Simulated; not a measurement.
# Li4Mn4O12, PBE +U: a self-consistent calculation at fixed positions

Program: an electronic-structure code (development build), plane waves with its own PAW datasets. The cell is a known structure type with other elements put in, at an estimated volume. It was generated, and needn't be a real material.

## Input

Lengths are in Å, energies in eV and positions fractional. Keys for the starting density, mixing and convergence are left out.

```yaml
crystal:
  lattice:
    - [0.0, 8.9459636, 0.0]
    - [-2.58247811, 1.49099661, 4.54673831]
    - [2.58247811, 1.49099661, 4.54673831]
  atoms:
    - { symbol: Li, position: [0.35625, 0.93125, 0.93125] }
    - { symbol: Li, position: [0.85625, 0.43125, 0.43125] }
    - { symbol: Li, position: [0.10625, 0.68125, 0.68125] }
    - { symbol: Li, position: [0.60625, 0.18125, 0.18125] }
    - { symbol: Mn, position: [0.4936, 0.5192, 0.5192] }
    - { symbol: Mn, position: [0.9936, 0.0192, 0.0192] }
    - { symbol: Mn, position: [0.2436, 0.2692, 0.2692] }
    - { symbol: Mn, position: [0.7436, 0.7692, 0.7692] }
    - { symbol: O, position: [0.1268, 0.2358, 0.0141] }
    - { symbol: O, position: [0.6268, 0.7358, 0.5141] }
    - { symbol: O, position: [0.3187, 0.8222, 0.4277] }
    - { symbol: O, position: [0.8187, 0.3222, 0.9277] }
    - { symbol: O, position: [0.42955, 0.31685, 0.93305] }
    - { symbol: O, position: [0.92955, 0.81685, 0.43305] }
    - { symbol: O, position: [0.17955, 0.68305, 0.06685] }
    - { symbol: O, position: [0.67955, 0.18305, 0.56685] }
    - { symbol: O, position: [0.3768, 0.2641, 0.4858] }
    - { symbol: O, position: [0.8768, 0.7641, 0.9858] }
    - { symbol: O, position: [0.0687, 0.1777, 0.5722] }
    - { symbol: O, position: [0.5687, 0.6777, 0.0722] }
kpoints:
  mp_grid: { grid: [2, 4, 4], shift: [0.5, 0.5, 0.5] }
magnetization:
  spin_polarized: true
scf:
  occupations: { method: fermi_dirac, width: 0.0797 }
hamiltonian:
  pseudopotentials: { kind: paw }
  xc: pbe
  hubbard: { projectors: atomic, sites: [{ species: Mn, l: d, u_eff: 5.41 }] }
basis:
  ecutwfc: 420
```

## Result

- Free energy: -23207.2156 eV per cell, -1160.3608 eV per atom (its zero depends on the PAW datasets)
- Energy extrapolated to zero smearing: -23207.0904 eV per cell
- Valence electrons: 144
- k-points at the start of the run: 10
- Spin: collinear
- Total spin moment of the cell: about 8.0 μB

Electrons near each atom are the smooth valence density's integral over a sphere (radii in Å: Li 1.40, Mn 1.40, O 0.95). The spheres may overlap, only waves up to 11 Å⁻¹ are summed, and the values aren't ionic charges. The spin moments are the program's own, from other spheres that don't overlap.

| Atom | Electrons | Spin moment, μB |
|---|---|---|
| Li 1 | 3.03 | 0.00 |
| Li 2 | 3.03 | 0.00 |
| Li 3 | 3.03 | 0.00 |
| Li 4 | 3.03 | 0.00 |
| Mn 5 | 15.22 | 3.05 |
| Mn 6 | 15.22 | 3.05 |
| Mn 7 | 15.22 | 3.05 |
| Mn 8 | 15.22 | 3.05 |
| O 9 | 5.56 | -0.47 |
| O 10 | 5.56 | -0.47 |
| O 11 | 5.56 | -0.47 |
| O 12 | 5.56 | -0.47 |
| O 13 | 5.56 | -0.47 |
| O 14 | 5.56 | -0.47 |
| O 15 | 5.56 | -0.47 |
| O 16 | 5.56 | -0.47 |
| O 17 | 5.56 | -0.47 |
| O 18 | 5.56 | -0.47 |
| O 19 | 5.56 | -0.47 |
| O 20 | 5.56 | -0.47 |

Long-wave Fourier components of the smooth valence density, as its integral over the cell times exp(-iG·r), in electrons:

| h k l | d, Å | Re | Im |
|---|---|---|---|
| 2 1 1 | 3.740 | 48.0 | -2.72 |
| 1 0 -1 | 3.740 | 48.0 | 2.72 |
| 1 -1 0 | 3.740 | 48.0 | 2.72 |
| 1 1 2 | 2.712 | 31.5 | -17.2 |
| 1 2 1 | 2.712 | 31.5 | -17.2 |
| 2 -1 -1 | 2.712 | 31.5 | 17.2 |
| 0 1 -1 | 2.583 | 22.2 | 0.00 |
| 3 0 1 | 2.583 | 22.2 | 0.00 |
| 3 1 0 | 2.583 | 22.2 | 0.00 |
| 0 2 2 | 2.273 | -13.4 | -9.36 |
| 3 1 2 | 2.245 | -31.3 | -0.01 |
| 3 2 1 | 2.245 | 31.3 | 0.01 |
| 0 0 2 | 2.245 | 31.3 | 0.01 |
| 0 2 0 | 2.245 | -31.3 | -0.01 |

This state isn't known to be the ground state.
